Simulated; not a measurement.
# Be5AuGa2H4, a composed functional: a self-consistent calculation at fixed positions

Program: an electronic-structure code (development build), plane waves with its own PAW datasets. The cell is a stack of two films. It was generated, and needn't be a real material.

## Input

Lengths are in Å, energies in eV and positions fractional. Keys for the starting density, mixing and convergence are left out.

```yaml
crystal:
  lattice:
    - [3.834946, -0.016784, 0.04983]
    - [-1.932009, 3.394047, -0.031671]
    - [0.116467, -0.018233, 8.673477]
  atoms:
    - { symbol: Be, position: [0.396899, 0.274143, 0.092279] }
    - { symbol: Be, position: [0.559438, 0.591434, 0.348664] }
    - { symbol: Be, position: [0.392765, 0.772695, 0.093812] }
    - { symbol: Be, position: [0.88901, 0.767563, 0.091132] }
    - { symbol: Au, position: [0.883943, 0.271629, 0.282629] }
    - { symbol: Be, position: [0.218958, 0.935448, 0.41266] }
    - { symbol: Ga, position: [0.473151, 0.135827, 0.707848] }
    - { symbol: Ga, position: [0.809779, 0.797953, 0.937799] }
    - { symbol: H, position: [0.478638, 0.111611, 0.535408] }
    - { symbol: H, position: [0.808959, 0.794296, 0.762564] }
    - { symbol: H, position: [0.144049, 0.4598, 0.651752] }
    - { symbol: H, position: [0.469091, 0.114585, 0.88] }
kpoints:
  mp_grid: { grid: [5, 5, 2], shift: [0.5, 0.0, 0.0] }
magnetization:
  spin_polarized: false
scf:
  occupations: { method: fermi_dirac }
  lower_state_search: "off"
hamiltonian:
  pseudopotentials: { kind: paw }
  xc: { exchange: { slater: 0.2, pbe: 0.8 }, correlation: pbesol }
basis:
  ecutwfc: 420
```

## Result

- Free energy: -21132.2292 eV per cell, -1761.0191 eV per atom (its zero depends on the PAW datasets)
- Energy extrapolated to zero smearing: -21132.1960 eV per cell
- Valence electrons: 59
- k-points at the start of the run: 26
- Spin: not polarised

Electrons near each atom are the smooth valence density's integral over a sphere (radii in Å: Be 1.31, Au 1.40, Ga 1.40, H 0.66). The spheres may overlap, only waves up to 11 Å⁻¹ are summed, and the values aren't ionic charges.

| Atom | Electrons |
|---|---|
| Be 1 | 2.60 |
| Be 2 | 2.31 |
| Be 3 | 2.76 |
| Be 4 | 6.23 |
| Au 5 | 18.21 |
| Be 6 | 2.12 |
| Ga 7 | 12.29 |
| Ga 8 | 13.10 |
| H 9 | 0.79 |
| H 10 | 0.72 |
| H 11 | 0.57 |
| H 12 | 0.72 |

Long-wave Fourier components of the smooth valence density, as its integral over the cell times exp(-iG·r), in electrons:

| h k l | d, Å | Re | Im |
|---|---|---|---|
| 0 0 1 | 8.671 | 5.74 | -3.55 |
| 0 0 2 | 4.336 | -13.9 | 6.61 |
| 0 1 0 | 3.385 | 8.14 | -9.58 |
| 1 -1 0 | 3.349 | -4.43 | -2.25 |
| 1 0 0 | 3.324 | 1.80 | 14.8 |
| 0 1 -1 | 3.158 | 9.13 | 4.40 |
| 1 -1 1 | 3.150 | 27.5 | 6.67 |
| 0 1 1 | 3.150 | -6.15 | 21.9 |
| 1 0 1 | 3.126 | 9.21 | -8.29 |
| 1 -1 -1 | 3.098 | -2.67 | -7.60 |
| 1 0 -1 | 3.082 | -2.17 | 22.7 |
| 0 0 3 | 2.890 | 16.2 | 8.99 |
| 1 -1 2 | 2.683 | 11.1 | 3.73 |
| 0 1 -2 | 2.674 | 3.75 | 20.8 |

This state isn't known to be the ground state.
